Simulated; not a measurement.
# RuGa, PBEsol: a self-consistent calculation at fixed positions

Program: an electronic-structure code (development build), plane waves with its own PAW datasets. The cell is a known structure type with other elements put in, at an estimated volume. It was generated, and needn't be a real material.

## Input

Lengths are in Å, energies in eV and positions fractional. Keys for the starting density, mixing and convergence are left out.

```yaml
crystal:
  lattice:
    - [2.957226, 0.0, 0.0]
    - [0.0, 2.957226, 0.0]
    - [0.0, 0.0, 2.957226]
  atoms:
    - { symbol: Ru, position: [0.5, 0.5, 0.5] }
    - { symbol: Ga, position: [0.0, 0.0, 0.0] }
kpoints:
  mp_grid: { grid: [6, 6, 6], shift: [0.0, 0.0, 0.0] }
magnetization:
  spin_polarized: false
scf:
  occupations: { method: fermi_dirac }
  lower_state_search: "off"
hamiltonian:
  pseudopotentials: { kind: paw }
  xc: pbesol
basis:
  ecutwfc: 420
```

## Result

- Free energy: -9560.3242 eV per cell, -4780.1621 eV per atom (its zero depends on the PAW datasets)
- Energy extrapolated to zero smearing: -9560.2987 eV per cell
- Valence electrons: 29
- k-points at the start of the run: 20
- Spin: not polarised

Electrons near each atom are the smooth valence density's integral over a sphere (radii in Å: Ru 1.40, Ga 1.40). The spheres may overlap, only waves up to 11 Å⁻¹ are summed, and the values aren't ionic charges.

| Atom | Electrons |
|---|---|
| Ru 1 | 15.63 |
| Ga 2 | 12.67 |

Long-wave Fourier components of the smooth valence density, as its integral over the cell times exp(-iG·r), in electrons:

| h k l | d, Å | Re | Im |
|---|---|---|---|
| 0 0 1 | 2.957 | -0.55 | 0.00 |
| 0 1 0 | 2.957 | -0.55 | 0.00 |
| 1 0 0 | 2.957 | -0.55 | 0.00 |
| 0 1 1 | 2.091 | 13.3 | 0.00 |
| 0 1 -1 | 2.091 | 13.3 | 0.00 |
| 1 0 1 | 2.091 | 13.3 | 0.00 |
| 1 0 -1 | 2.091 | 13.3 | 0.00 |
| 1 1 0 | 2.091 | 13.3 | 0.00 |
| 1 -1 0 | 2.091 | 13.3 | 0.00 |
| 1 1 1 | 1.707 | 1.80 | 0.00 |
| 1 1 -1 | 1.707 | 1.80 | 0.00 |
| 1 -1 1 | 1.707 | 1.80 | 0.00 |
| 1 -1 -1 | 1.707 | 1.80 | 0.00 |
| 0 0 2 | 1.479 | 8.24 | 0.00 |

This state isn't known to be the ground state.
